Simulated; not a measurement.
# CuV2O6, r2SCAN: a self-consistent calculation at fixed positions

Program: an electronic-structure code (development build), plane waves with its own PAW datasets. The cell is a known structure type with other elements put in, at an estimated volume. It was generated, and needn't be a real material.

## Input

Lengths are in Å, energies in eV and positions fractional. Keys for the starting density, mixing and convergence are left out.

```yaml
crystal:
  lattice:
    - [0.0, 3.51567816, 0.0]
    - [4.61911353, -1.75783908, 0.0]
    - [2.58911999, 0.0, -6.20773213]
  atoms:
    - { symbol: Cu, position: [0.0, 0.0, 0.0] }
    - { symbol: V, position: [0.8094, 0.6188, 0.6476] }
    - { symbol: V, position: [0.1906, 0.3812, 0.3524] }
    - { symbol: O, position: [0.657, 0.314, 0.8841] }
    - { symbol: O, position: [0.343, 0.686, 0.1159] }
    - { symbol: O, position: [0.9656, 0.9312, 0.7116] }
    - { symbol: O, position: [0.0344, 0.0688, 0.2884] }
    - { symbol: O, position: [0.6939, 0.3878, 0.436] }
    - { symbol: O, position: [0.3061, 0.6122, 0.564] }
kpoints:
  mp_grid: { grid: [6, 4, 3], shift: [0.5, 0.0, 0.0] }
magnetization:
  spin_polarized: false
scf:
  occupations: { method: fermi_dirac, width: 0.0151 }
  lower_state_search: "off"
hamiltonian:
  pseudopotentials: { kind: paw }
  xc: r2scan
basis:
  ecutwfc: 500
```

## Result

- Free energy: -15879.5909 eV per cell, -1764.3990 eV per atom (its zero depends on the PAW datasets)
- Energy extrapolated to zero smearing: -15879.5892 eV per cell
- Valence electrons: 81
- k-points at the start of the run: 36
- Spin: not polarised

Electrons near each atom are the smooth valence density's integral over a sphere (radii in Å: Cu 1.40, V 1.40, O 0.95). The spheres may overlap, only waves up to 11 Å⁻¹ are summed, and the values aren't ionic charges.

| Atom | Electrons |
|---|---|
| Cu 1 | 18.23 |
| V 2 | 14.47 |
| V 3 | 14.47 |
| O 4 | 5.71 |
| O 5 | 5.71 |
| O 6 | 5.73 |
| O 7 | 5.73 |
| O 8 | 5.82 |
| O 9 | 5.82 |

Long-wave Fourier components of the smooth valence density, as its integral over the cell times exp(-iG·r), in electrons:

| h k l | d, Å | Re | Im |
|---|---|---|---|
| 0 0 1 | 6.208 | -0.66 | 0.00 |
| 0 1 1 | 4.390 | 15.8 | 0.00 |
| 0 1 0 | 4.263 | -0.87 | 0.00 |
| 1 0 0 | 3.250 | 21.8 | 0.00 |
| 1 -1 0 | 3.250 | 21.8 | 0.00 |
| 0 1 2 | 3.152 | 30.9 | 0.00 |
| 0 0 2 | 3.104 | 9.18 | 0.00 |
| 1 0 1 | 3.071 | -7.81 | 0.00 |
| 1 -1 -1 | 3.071 | -7.81 | 0.00 |
| 0 1 -1 | 3.014 | 32.6 | 0.00 |
| 1 0 -1 | 2.720 | 22.4 | 0.00 |
| 1 -1 1 | 2.720 | 22.4 | 0.00 |
| 1 0 2 | 2.430 | 4.41 | 0.00 |
| 1 -1 -2 | 2.430 | 4.41 | 0.00 |

This state isn't known to be the ground state.
